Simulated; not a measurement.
# HoC3H9, PBEsol: a self-consistent calculation at fixed positions

Program: an electronic-structure code (development build), plane waves with its own PAW datasets. The system is an isolated atom, molecule or cluster in a periodic box.

## Input

Lengths are in Å, energies in eV and positions fractional. Keys for the starting density, mixing and convergence are left out.

```yaml
crystal:
  lattice:
    - [13.335658, 0.0, 0.0]
    - [0.0, 13.335658, 0.0]
    - [0.0, 0.0, 13.335658]
  atoms:
    - { symbol: Ho, position: [0.5, 0.5, 0.5] }
    - { symbol: C, position: [0.700688149, 0.5, 0.5] }
    - { symbol: H, position: [0.727660947, 0.5, 0.57715699] }
    - { symbol: H, position: [0.727660947, 0.433180087, 0.461421505] }
    - { symbol: H, position: [0.727660947, 0.566819913, 0.461421505] }
    - { symbol: C, position: [0.399655925, 0.673801035, 0.5] }
    - { symbol: H, position: [0.386169527, 0.697160163, 0.57715699] }
    - { symbol: H, position: [0.444037269, 0.73057012, 0.461421505] }
    - { symbol: H, position: [0.328301784, 0.663750207, 0.461421505] }
    - { symbol: C, position: [0.399655925, 0.326198965, 0.5] }
    - { symbol: H, position: [0.386169527, 0.302839837, 0.57715699] }
    - { symbol: H, position: [0.328301784, 0.336249793, 0.461421505] }
    - { symbol: H, position: [0.444037269, 0.26942988, 0.461421505] }
kpoints:
  mp_grid: { grid: [1, 1, 1], shift: [0.0, 0.0, 0.0] }
magnetization:
  spin_polarized: false
scf:
  occupations: { method: fermi_dirac }
  lower_state_search: "off"
hamiltonian:
  pseudopotentials: { kind: paw }
  xc: pbesol
basis:
  ecutwfc: 420
```

## Result

- Free energy: -12085.2476 eV per cell, -929.6344 eV per atom (its zero depends on the PAW datasets)
- Energy extrapolated to zero smearing: -12084.8311 eV per cell
- Valence electrons: 42
- k-points at the start of the run: 1
- Spin: not polarised

Electrons near each atom are the smooth valence density's integral over a sphere (radii in Å: Ho 1.40, C 1.06, H 0.66). The spheres may overlap, only waves up to 11 Å⁻¹ are summed, and the values aren't ionic charges.

| Atom | Electrons |
|---|---|
| Ho 1 | 18.78 |
| C 2 | 4.31 |
| H 3 | 0.86 |
| H 4 | 0.86 |
| H 5 | 0.86 |
| C 6 | 4.31 |
| H 7 | 0.86 |
| H 8 | 0.86 |
| H 9 | 0.86 |
| C 10 | 4.31 |
| H 11 | 0.86 |
| H 12 | 0.86 |
| H 13 | 0.86 |

Long-wave Fourier components of the smooth valence density, as its integral over the cell times exp(-iG·r), in electrons:

| h k l | d, Å | Re | Im |
|---|---|---|---|
| 0 0 1 | 13.336 | -40.5 | -0.04 |
| 0 1 0 | 13.336 | -32.4 | 0.00 |
| 1 0 0 | 13.336 | -32.4 | -1.71 |
| 0 1 1 | 9.430 | 31.4 | -0.02 |
| 0 1 -1 | 9.430 | 31.4 | 0.02 |
| 1 0 1 | 9.430 | 31.4 | 1.60 |
| 1 0 -1 | 9.430 | 31.3 | 1.64 |
| 1 1 0 | 9.430 | 25.1 | -2.96 |
| 1 -1 0 | 9.430 | 25.1 | -2.96 |
| 1 1 1 | 7.699 | -24.4 | 2.85 |
| 1 1 -1 | 7.699 | -24.5 | 2.75 |
| 1 -1 1 | 7.699 | -24.4 | 2.85 |
| 1 -1 -1 | 7.699 | -24.5 | 2.75 |
| 0 0 2 | 6.668 | 36.4 | 0.26 |

This state isn't known to be the ground state.
